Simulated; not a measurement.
# Be2B, PBE: a self-consistent calculation at fixed positions

Program: an electronic-structure code (development build), plane waves with its own PAW datasets. The cell is a known structure type with other elements put in, at an estimated volume. It was generated, and needn't be a real material.

## Input

Lengths are in Å, energies in eV and positions fractional. Keys for the starting density, mixing and convergence are left out.

```yaml
crystal:
  lattice:
    - [0.0, 2.126055, 2.126055]
    - [2.126055, 0.0, 2.126055]
    - [2.126055, 2.126055, 0.0]
  atoms:
    - { symbol: Be, position: [0.25, 0.25, 0.25] }
    - { symbol: Be, position: [0.75, 0.75, 0.75] }
    - { symbol: B, position: [0.0, 0.0, 0.0] }
kpoints:
  mp_grid: { grid: [7, 7, 7], shift: [0.0, 0.0, 0.0] }
magnetization:
  spin_polarized: false
scf:
  occupations: { method: fermi_dirac }
  lower_state_search: "off"
hamiltonian:
  pseudopotentials: { kind: paw }
  xc: pbe
basis:
  ecutwfc: 420
```

## Result

- Free energy: -340.7602 eV per cell, -113.5867 eV per atom (its zero depends on the PAW datasets)
- Energy extrapolated to zero smearing: -340.7429 eV per cell
- Valence electrons: 7
- k-points at the start of the run: 20
- Spin: not polarised

Electrons near each atom are the smooth valence density's integral over a sphere (radii in Å: Be 1.31, B 1.15). The spheres may overlap, only waves up to 11 Å⁻¹ are summed, and the values aren't ionic charges.

| Atom | Electrons |
|---|---|
| Be 1 | 3.32 |
| Be 2 | 3.32 |
| B 3 | 3.53 |

Long-wave Fourier components of the smooth valence density, as its integral over the cell times exp(-iG·r), in electrons:

| h k l | d, Å | Re | Im |
|---|---|---|---|
| 0 0 1 | 2.455 | 1.05 | 0.00 |
| 0 1 0 | 2.455 | 1.05 | 0.00 |
| 1 0 0 | 2.455 | 1.05 | 0.00 |
| 1 1 1 | 2.455 | 1.05 | 0.00 |
| 0 1 1 | 2.126 | 0.34 | 0.00 |
| 1 0 1 | 2.126 | 0.34 | 0.00 |
| 1 1 0 | 2.126 | 0.34 | 0.00 |
| 0 1 -1 | 1.503 | -0.06 | 0.00 |
| 1 0 -1 | 1.503 | -0.06 | 0.00 |
| 1 1 2 | 1.503 | -0.06 | 0.00 |
| 1 -1 0 | 1.503 | -0.06 | 0.00 |
| 1 2 1 | 1.503 | -0.06 | 0.00 |
| 2 1 1 | 1.503 | -0.06 | 0.00 |
| 1 1 -1 | 1.282 | -0.08 | 0.00 |

This state isn't known to be the ground state.
